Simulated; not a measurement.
# Ni2Ti2, a composed functional: a self-consistent calculation at fixed positions

Program: an electronic-structure code (development build), plane waves with its own PAW datasets. The cell matches entry 2107170 of the Crystallography Open Database, at 1.040 times its volume per atom.

## Input

Lengths are in Å, energies in eV and positions fractional. Keys for the starting density, mixing and convergence are left out.

```yaml
crystal:
  lattice:
    - [2.92297967, 0.0, 0.0]
    - [-0.55446442, 4.64990848, 0.0]
    - [0.0, 0.0, 4.17423787]
  atoms:
    - { symbol: Ni, position: [0.9475, 0.807, 0.25] }
    - { symbol: Ni, position: [0.0525, 0.193, 0.75] }
    - { symbol: Ti, position: [0.5274, 0.279, 0.25] }
    - { symbol: Ti, position: [0.4726, 0.721, 0.75] }
kpoints:
  mp_grid: { grid: [6, 4, 4], shift: [0.0, 0.0, 0.5] }
magnetization:
  spin_polarized: false
scf:
  occupations: { method: fermi_dirac, width: 0.0179 }
  lower_state_search: "off"
hamiltonian:
  pseudopotentials: { kind: paw }
  xc: { exchange: r2scan, correlation: pbe }
basis:
  ecutwfc: 500
```

## Result

- Free energy: -16698.7829 eV per cell, -4174.6957 eV per atom (its zero depends on the PAW datasets)
- Energy extrapolated to zero smearing: -16698.7820 eV per cell
- Valence electrons: 60
- k-points at the start of the run: 28
- Spin: not polarised

Electrons near each atom are the smooth valence density's integral over a sphere (radii in Å: Ni 1.38, Ti 1.40). The spheres may overlap, only waves up to 11 Å⁻¹ are summed, and the values aren't ionic charges.

| Atom | Electrons |
|---|---|
| Ni 1 | 17.82 |
| Ni 2 | 17.82 |
| Ti 3 | 10.97 |
| Ti 4 | 10.97 |

Long-wave Fourier components of the smooth valence density, as its integral over the cell times exp(-iG·r), in electrons:

| h k l | d, Å | Re | Im |
|---|---|---|---|
| 0 1 0 | 4.650 | 7.72 | 0.00 |
| 0 1 1 | 3.106 | 11.4 | 0.00 |
| 0 1 -1 | 3.106 | -11.4 | 0.00 |
| 1 0 0 | 2.902 | 11.6 | 0.00 |
| 1 -1 0 | 2.605 | 16.2 | 0.00 |
| 1 0 1 | 2.383 | 9.76 | 0.00 |
| 1 0 -1 | 2.383 | -9.76 | 0.00 |
| 1 1 0 | 2.341 | 4.54 | 0.00 |
| 0 2 0 | 2.325 | -28.3 | 0.00 |
| 1 -1 1 | 2.210 | -28.2 | 0.00 |
| 1 -1 -1 | 2.210 | 28.2 | 0.00 |
| 0 0 2 | 2.087 | -31.6 | 0.00 |
| 1 1 1 | 2.042 | 30.4 | 0.00 |
| 1 1 -1 | 2.042 | -30.4 | 0.00 |

This state isn't known to be the ground state.
